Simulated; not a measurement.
# Y7F2Tl3, r2SCAN: a self-consistent calculation at fixed positions

Program: an electronic-structure code (development build), plane waves with its own PAW datasets. The cell is a known structure type with other elements put in, then strained and with its atoms displaced. It was generated, and needn't be a real material.

## Input

Lengths are in Å, energies in eV and positions fractional. Keys for the starting density, mixing and convergence are left out.

```yaml
crystal:
  lattice:
    - [4.962931, 0.004565, 0.012145]
    - [2.469932, -12.552759, 0.009934]
    - [-0.012095, 0.001522, -4.935446]
  atoms:
    - { symbol: "Y", position: [0.999941, 0.003668, 0.001743] }
    - { symbol: F, position: [0.095465, 0.791542, 0.996515] }
    - { symbol: F, position: [0.907287, 0.209676, 0.987782] }
    - { symbol: "Y", position: [0.419003, 0.198607, 0.996984] }
    - { symbol: "Y", position: [0.596949, 0.800875, 0.019456] }
    - { symbol: "Y", position: [0.233403, 0.604617, 0.028054] }
    - { symbol: "Y", position: [0.800255, 0.391314, 0.996769] }
    - { symbol: Tl, position: [0.276784, 0.406601, 0.487227] }
    - { symbol: Tl, position: [0.723332, 0.589209, 0.518672] }
    - { symbol: Tl, position: [0.483477, 0.997171, 0.488781] }
    - { symbol: "Y", position: [0.096287, 0.797568, 0.503609] }
    - { symbol: "Y", position: [0.907852, 0.194894, 0.500303] }
kpoints:
  mp_grid: { grid: [4, 2, 4], shift: [0.5, 0.0, 0.0] }
magnetization:
  spin_polarized: false
scf:
  occupations: { method: fermi_dirac }
  lower_state_search: "off"
hamiltonian:
  pseudopotentials: { kind: paw }
  xc: r2scan
basis:
  ecutwfc: 500
```

## Result

- Free energy: -63018.4994 eV per cell, -5251.5416 eV per atom (its zero depends on the PAW datasets)
- Energy extrapolated to zero smearing: -63018.3371 eV per cell
- Valence electrons: 130
- k-points at the start of the run: 16
- Spin: not polarised

Electrons near each atom are the smooth valence density's integral over a sphere (radii in Å: Y 1.40, F 0.96, Tl 1.40). The spheres may overlap, only waves up to 11 Å⁻¹ are summed, and the values aren't ionic charges.

| Atom | Electrons |
|---|---|
| Y 1 | 8.89 |
| F 2 | 6.77 |
| F 3 | 6.78 |
| Y 4 | 8.91 |
| Y 5 | 8.89 |
| Y 6 | 8.82 |
| Y 7 | 8.83 |
| Tl 8 | 11.32 |
| Tl 9 | 11.31 |
| Tl 10 | 11.34 |
| Y 11 | 8.89 |
| Y 12 | 8.90 |

Long-wave Fourier components of the smooth valence density, as its integral over the cell times exp(-iG·r), in electrons:

| h k l | d, Å | Re | Im |
|---|---|---|---|
| 0 1 0 | 12.555 | 2.28 | -0.35 |
| 0 2 0 | 6.277 | -6.59 | -0.34 |
| 0 0 1 | 4.935 | 5.64 | -1.73 |
| 1 0 0 | 4.870 | 7.68 | -0.97 |
| 1 1 0 | 4.867 | 6.53 | -1.54 |
| 0 1 -1 | 4.594 | 4.33 | -0.30 |
| 0 1 1 | 4.592 | 6.54 | -0.69 |
| 1 -1 0 | 4.272 | -4.85 | 0.52 |
| 1 2 0 | 4.265 | -4.35 | -0.49 |
| 0 3 0 | 4.185 | -6.41 | -0.48 |
| 0 2 -1 | 3.881 | -17.3 | 0.71 |
| 0 2 1 | 3.879 | -15.4 | -0.98 |
| 1 -2 0 | 3.533 | -16.9 | -1.36 |
| 1 3 0 | 3.527 | -17.4 | -4.19 |

This state isn't known to be the ground state.
